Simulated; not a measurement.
# Bi6Cd2Ge2, HSE06: a self-consistent calculation at fixed positions

Program: an electronic-structure code (development build), plane waves with its own PAW datasets. The cell is a known structure type with other elements put in, at an estimated volume. It was generated, and needn't be a real material.

## Input

Lengths are in Å, energies in eV and positions fractional. Keys for the starting density, mixing and convergence are left out.

```yaml
crystal:
  lattice:
    - [3.368675, 5.834716, 0.0]
    - [-3.368675, 5.834716, 0.0]
    - [0.0, -3.889806, 6.576845]
  atoms:
    - { symbol: Bi, position: [0.5621, 0.9638, 0.7149] }
    - { symbol: Bi, position: [0.189, 0.5621, 0.7149] }
    - { symbol: Bi, position: [0.9638, 0.189, 0.7149] }
    - { symbol: Bi, position: [0.4379, 0.0362, 0.2851] }
    - { symbol: Bi, position: [0.811, 0.4379, 0.2851] }
    - { symbol: Bi, position: [0.0362, 0.811, 0.2851] }
    - { symbol: Cd, position: [0.36694, 0.36694, 0.10082] }
    - { symbol: Cd, position: [0.63306, 0.63306, 0.89918] }
    - { symbol: Ge, position: [0.15927, 0.15927, 0.47781] }
    - { symbol: Ge, position: [0.84073, 0.84073, 0.52219] }
kpoints:
  mp_grid: { grid: [2, 2, 2], shift: [0, 0, 0] }
magnetization:
  spin_polarized: false
scf:
  occupations: { method: gaussian, width: 0.0263 }
hamiltonian:
  pseudopotentials: { kind: paw }
  xc: hse06
basis:
  ecutwfc: 420
```

## Result

The hybrid ran on the mesh above. Its free energy and density were then corrected to a 3×3×3 mesh, by adding the change that a PBE run showed between the two meshes.

- Free energy: -99500.1862 eV per cell, -9950.0186 eV per atom (its zero depends on the PAW datasets)
- Valence electrons: 158
- k-points at the start of the run: 4
- Spin: not polarised

Electrons near each atom are the smooth valence density's integral over a sphere (radii in Å: Bi 1.40, Cd 1.40, Ge 1.40). The spheres may overlap, only waves up to 11 Å⁻¹ are summed, and the values aren't ionic charges.

| Atom | Electrons |
|---|---|
| Bi 1 | 13.06 |
| Bi 2 | 13.06 |
| Bi 3 | 13.06 |
| Bi 4 | 13.06 |
| Bi 5 | 13.06 |
| Bi 6 | 13.06 |
| Cd 7 | 18.76 |
| Cd 8 | 18.76 |
| Ge 9 | 13.76 |
| Ge 10 | 13.76 |

Long-wave Fourier components of the smooth valence density, as its integral over the cell times exp(-iG·r), in electrons:

| h k l | d, Å | Re | Im |
|---|---|---|---|
| 0 0 1 | 6.577 | -12.7 | 0.00 |
| 1 1 -1 | 5.595 | -0.08 | 0.00 |
| 0 1 0 | 5.595 | -0.08 | 0.00 |
| 1 0 0 | 5.595 | -0.08 | 0.00 |
| 1 1 0 | 5.022 | -22.9 | 0.00 |
| 0 1 -1 | 5.022 | -22.9 | 0.00 |
| 1 0 -1 | 5.022 | -22.9 | 0.00 |
| 0 1 1 | 3.767 | -39.8 | 0.00 |
| 1 0 1 | 3.767 | -39.8 | 0.00 |
| 1 1 -2 | 3.767 | -39.8 | 0.00 |
| 1 2 -1 | 3.369 | 25.4 | 0.00 |
| 2 1 -1 | 3.369 | 25.4 | 0.00 |
| 1 -1 0 | 3.369 | 25.4 | 0.00 |
| 0 0 2 | 3.288 | -18.9 | 0.00 |

This state isn't known to be the ground state.
